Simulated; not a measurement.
# As6Ta2O2, a composed functional: a self-consistent calculation at fixed positions

Program: an electronic-structure code (development build), plane waves with its own PAW datasets. The cell is a known structure type with other elements put in, at an estimated volume, with no exact symmetry. It was generated, and needn't be a real material.

## Input

Lengths are in Å, energies in eV and positions fractional. Keys for the starting density, mixing and convergence are left out.

```yaml
crystal:
  lattice:
    - [3.08068886, 5.32175865, -0.01507659]
    - [-3.01082473, 5.28142292, -0.02175482]
    - [0.00594433, -0.01892333, 5.41876824]
  atoms:
    - { symbol: As, position: [0.151881, 0.155265, 0.272871] }
    - { symbol: As, position: [0.801497, 0.334356, 0.740095] }
    - { symbol: As, position: [0.63888, 0.178784, 0.268778] }
    - { symbol: As, position: [0.841932, 0.814374, 0.750514] }
    - { symbol: As, position: [0.175909, 0.68169, 0.224523] }
    - { symbol: As, position: [0.329637, 0.831377, 0.75089] }
    - { symbol: Ta, position: [0.65837, 0.666671, 0.24473] }
    - { symbol: Ta, position: [0.363255, 0.301195, 0.752954] }
    - { symbol: O, position: [0.003579, 0.011659, 0.980353] }
    - { symbol: O, position: [0.991747, 0.006518, 0.495107] }
kpoints:
  mp_grid: { grid: [4, 4, 4], shift: [0.5, 0.5, 0.0] }
magnetization:
  spin_polarized: false
scf:
  occupations: { method: fermi_dirac }
  lower_state_search: "off"
hamiltonian:
  pseudopotentials: { kind: paw }
  xc: { exchange: rpw86, correlation: vwn5 }
basis:
  ecutwfc: 420
```

## Result

- Free energy: -50887.3738 eV per cell, -5088.7374 eV per atom (its zero depends on the PAW datasets)
- Energy extrapolated to zero smearing: -50887.2679 eV per cell
- Valence electrons: 128
- k-points at the start of the run: 32
- Spin: not polarised

Electrons near each atom are the smooth valence density's integral over a sphere (radii in Å: As 1.40, Ta 1.40, O 0.95). The spheres may overlap, only waves up to 11 Å⁻¹ are summed, and the values aren't ionic charges.

| Atom | Electrons |
|---|---|
| As 1 | 14.02 |
| As 2 | 14.01 |
| As 3 | 13.94 |
| As 4 | 13.91 |
| As 5 | 13.94 |
| As 6 | 13.97 |
| Ta 7 | 10.82 |
| Ta 8 | 10.84 |
| O 9 | 5.70 |
| O 10 | 5.73 |

Long-wave Fourier components of the smooth valence density, as its integral over the cell times exp(-iG·r), in electrons:

| h k l | d, Å | Re | Im |
|---|---|---|---|
| 0 0 1 | 5.419 | -1.52 | 0.88 |
| 1 0 0 | 5.312 | 8.51 | 0.60 |
| 1 1 0 | 5.301 | 18.0 | -0.92 |
| 0 1 0 | 5.252 | 14.8 | -0.08 |
| 1 1 -1 | 3.803 | -2.60 | 2.19 |
| 1 0 -1 | 3.796 | 8.20 | -1.89 |
| 1 0 1 | 3.790 | -7.73 | -2.60 |
| 0 1 -1 | 3.781 | 3.06 | 5.13 |
| 1 1 1 | 3.776 | 3.59 | 1.00 |
| 0 1 1 | 3.761 | -7.20 | 4.60 |
| 2 1 0 | 3.075 | 1.24 | -5.01 |
| 1 -1 0 | 3.046 | 1.48 | -8.20 |
| 1 2 0 | 3.039 | 2.41 | -2.04 |
| 0 0 2 | 2.709 | -58.1 | 1.98 |

This state isn't known to be the ground state.
